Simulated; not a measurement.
# CdCl2O2H4, PBE: a self-consistent calculation at fixed positions

Program: an electronic-structure code (development build), plane waves with its own PAW datasets. The cell is a known structure type with other elements put in, at an estimated volume. It was generated, and needn't be a real material.

## Input

Lengths are in Å, energies in eV and positions fractional. Keys for the starting density, mixing and convergence are left out.

```yaml
crystal:
  lattice:
    - [3.793995, 4.506297, 0.0]
    - [3.793995, -4.506297, 0.0]
    - [0.569832, 0.0, -3.73697]
  atoms:
    - { symbol: Cd, position: [0.0, 0.0, 0.0] }
    - { symbol: Cl, position: [0.24089, 0.24089, 0.4415] }
    - { symbol: Cl, position: [0.75911, 0.75911, 0.5585] }
    - { symbol: O, position: [0.24432, 0.75568, 0.0] }
    - { symbol: O, position: [0.75568, 0.24432, 0.0] }
    - { symbol: H, position: [0.408189, 0.786764, 0.889308] }
    - { symbol: H, position: [0.213236, 0.591811, 0.110692] }
    - { symbol: H, position: [0.591811, 0.213236, 0.110692] }
    - { symbol: H, position: [0.786764, 0.408189, 0.889308] }
kpoints:
  mp_grid: { grid: [3, 3, 5], shift: [0.0, 0.0, 0.5] }
magnetization:
  spin_polarized: false
scf:
  occupations: { method: fermi_dirac }
  lower_state_search: "off"
hamiltonian:
  pseudopotentials: { kind: paw }
  xc: pbe
basis:
  ecutwfc: 420
```

## Result

- Free energy: -11615.9464 eV per cell, -1290.6607 eV per atom (its zero depends on the PAW datasets)
- Energy extrapolated to zero smearing: -11615.9464 eV per cell
- Valence electrons: 50
- k-points at the start of the run: 16
- Spin: not polarised

Electrons near each atom are the smooth valence density's integral over a sphere (radii in Å: Cd 1.40, Cl 1.28, O 0.95, H 0.66). The spheres may overlap, only waves up to 11 Å⁻¹ are summed, and the values aren't ionic charges.

| Atom | Electrons |
|---|---|
| Cd 1 | 18.69 |
| Cl 2 | 6.23 |
| Cl 3 | 6.23 |
| O 4 | 5.97 |
| O 5 | 5.97 |
| H 6 | 0.97 |
| H 7 | 0.97 |
| H 8 | 0.97 |
| H 9 | 0.97 |

Long-wave Fourier components of the smooth valence density, as the integral over the cell of the density times exp(-iG·r), in electrons:

| h k l | d, Å | Re | Im |
|---|---|---|---|
| 0 1 0 | 5.766 | 17.7 | 0.00 |
| 1 0 0 | 5.766 | 17.7 | 0.00 |
| 1 -1 0 | 4.506 | 14.1 | 0.00 |
| 1 1 0 | 3.751 | 17.2 | 0.00 |
| 0 0 1 | 3.737 | 18.4 | 0.00 |
| 0 1 1 | 3.316 | 10.5 | 0.00 |
| 1 0 1 | 3.316 | 10.5 | 0.00 |
| 0 1 -1 | 2.982 | 15.7 | 0.00 |
| 1 0 -1 | 2.982 | 15.7 | 0.00 |
| 0 2 0 | 2.883 | -2.86 | 0.00 |
| 2 0 0 | 2.883 | -2.86 | 0.00 |
| 1 -1 1 | 2.877 | -2.87 | 0.00 |
| 1 -1 -1 | 2.877 | -2.87 | 0.00 |
| 1 1 1 | 2.873 | 29.1 | 0.00 |

This state isn't known to be the ground state.
